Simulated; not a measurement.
# Ba3Cd2Sb4, HSE06: a self-consistent calculation at fixed positions

Program: an electronic-structure code (development build), plane waves with its own PAW datasets. The cell matches entry 4306710 of the Crystallography Open Database, at 0.990 times its volume per atom.

## Input

Lengths are in Å, energies in eV and positions fractional. Keys for the starting density, mixing and convergence are left out.

```yaml
crystal:
  lattice:
    - [0.0, 4.850878, 0.0]
    - [8.887098, -2.425439, 0.0]
    - [2.89503, 0.0, -7.089109]
  atoms:
    - { symbol: Ba, position: [0.14194, 0.28388, 0.40969] }
    - { symbol: Ba, position: [0.85806, 0.71612, 0.59031] }
    - { symbol: Ba, position: [0.0, 0.0, 0.0] }
    - { symbol: Cd, position: [0.33167, 0.66334, 0.97174] }
    - { symbol: Cd, position: [0.66833, 0.33666, 0.02826] }
    - { symbol: Sb, position: [0.20771, 0.41542, 0.80346] }
    - { symbol: Sb, position: [0.79229, 0.58458, 0.19654] }
    - { symbol: Sb, position: [0.49775, 0.9955, 0.68486] }
    - { symbol: Sb, position: [0.50225, 0.0045, 0.31514] }
kpoints:
  mp_grid: { grid: [3, 1, 2], shift: [0, 0, 0] }
magnetization:
  spin_polarized: false
scf:
  occupations: { method: fermi_dirac }
hamiltonian:
  pseudopotentials: { kind: paw }
  xc: hse06
basis:
  ecutwfc: 420
```

## Result

The hybrid ran on the mesh above. Its free energy and density were then corrected to a 4×3×3 mesh, by adding the change that a PBE run showed between the two meshes.

- Free energy: -60342.3071 eV per cell, -6704.7008 eV per atom (its zero depends on the PAW datasets)
- Valence electrons: 130
- k-points at the start of the run: 4
- Spin: not polarised

Electrons near each atom are the smooth valence density's integral over a sphere (radii in Å: Ba 1.40, Cd 1.40, Sb 1.40). The spheres may overlap, only waves up to 11 Å⁻¹ are summed, and the values aren't ionic charges.

| Atom | Electrons |
|---|---|
| Ba 1 | 7.35 |
| Ba 2 | 7.35 |
| Ba 3 | 7.39 |
| Cd 4 | 18.73 |
| Cd 5 | 18.73 |
| Sb 6 | 13.20 |
| Sb 7 | 13.20 |
| Sb 8 | 13.19 |
| Sb 9 | 13.19 |

Long-wave Fourier components of the smooth valence density, as its integral over the cell times exp(-iG·r), in electrons:

| h k l | d, Å | Re | Im |
|---|---|---|---|
| 0 1 0 | 8.227 | -10.9 | 0.00 |
| 0 0 1 | 7.089 | 29.0 | 0.00 |
| 0 1 1 | 6.787 | -27.9 | 0.00 |
| 1 0 0 | 4.653 | -20.0 | 0.00 |
| 1 -1 0 | 4.653 | -20.0 | 0.00 |
| 0 1 -1 | 4.582 | -24.3 | 0.00 |
| 0 2 1 | 4.341 | -18.5 | 0.00 |
| 0 2 0 | 4.114 | 13.8 | 0.00 |
| 1 0 1 | 4.096 | 16.1 | 0.00 |
| 1 -1 -1 | 4.096 | 16.1 | 0.00 |
| 0 1 2 | 3.822 | -4.69 | 0.00 |
| 1 0 -1 | 3.712 | -24.9 | 0.00 |
| 1 -1 1 | 3.712 | -24.9 | 0.00 |
| 1 1 0 | 3.634 | -8.61 | 0.00 |

This state isn't known to be the ground state.
